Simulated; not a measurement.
# Ge2Al2Nd, a composed functional: a self-consistent calculation at fixed positions

Program: an electronic-structure code (development build), plane waves with its own PAW datasets. The cell matches entry 1537017 of the Crystallography Open Database, at 1.020 times its volume per atom.

## Input

Lengths are in Å, energies in eV and positions fractional. Keys for the starting density, mixing and convergence are left out.

```yaml
crystal:
  lattice:
    - [2.148332, 3.721017, 0.0]
    - [-2.148332, 3.721017, 0.0]
    - [0.0, 0.0, 6.876271]
  atoms:
    - { symbol: Ge, position: [0.3333, 0.3334, 0.26545] }
    - { symbol: Ge, position: [0.6667, 0.6666, 0.73455] }
    - { symbol: Al, position: [0.3333, 0.3334, 0.6423] }
    - { symbol: Al, position: [0.6667, 0.6666, 0.3577] }
    - { symbol: Nd, position: [0.0, 0.0, 0.0] }
kpoints:
  mp_grid: { grid: [5, 5, 3], shift: [0.0, 0.0, 0.0] }
magnetization:
  spin_polarized: false
scf:
  occupations: { method: cold, width: 0.0105 }
hamiltonian:
  pseudopotentials: { kind: paw }
  xc: { exchange: r2scan, correlation: pbe }
basis:
  ecutwfc: 500
```

## Result

- Free energy: -17029.5393 eV per cell, -3405.9079 eV per atom (its zero depends on the PAW datasets)
- Energy extrapolated to zero smearing: -17029.5389 eV per cell
- Valence electrons: 48
- k-points at the start of the run: 24
- Spin: not polarised

Electrons near each atom are the smooth valence density's integral over a sphere (radii in Å: Ge 1.40, Al 1.40, Nd 1.40). The spheres may overlap, only waves up to 11 Å⁻¹ are summed, and the values aren't ionic charges.

| Atom | Electrons |
|---|---|
| Ge 1 | 13.24 |
| Ge 2 | 13.24 |
| Al 3 | 2.10 |
| Al 4 | 2.10 |
| Nd 5 | 11.51 |

Long-wave Fourier components of the smooth valence density, as its integral over the cell times exp(-iG·r), in electrons:

| h k l | d, Å | Re | Im |
|---|---|---|---|
| 0 0 1 | 6.876 | 6.55 | 0.00 |
| 0 1 0 | 3.721 | -3.67 | 0.00 |
| 1 1 0 | 3.721 | -3.66 | 0.00 |
| 1 0 0 | 3.721 | -3.66 | 0.00 |
| 0 0 2 | 3.438 | -13.3 | 0.00 |
| 0 1 1 | 3.273 | -8.13 | 0.00 |
| 0 1 -1 | 3.273 | 25.4 | 0.00 |
| 1 0 1 | 3.273 | -8.14 | 0.00 |
| 1 0 -1 | 3.273 | 25.4 | 0.00 |
| 1 1 1 | 3.273 | 25.4 | 0.00 |
| 1 1 -1 | 3.273 | -8.14 | 0.00 |
| 0 1 2 | 2.525 | 16.4 | 0.00 |
| 0 1 -2 | 2.525 | 11.0 | 0.00 |
| 1 0 2 | 2.525 | 16.4 | 0.00 |

This state isn't known to be the ground state.
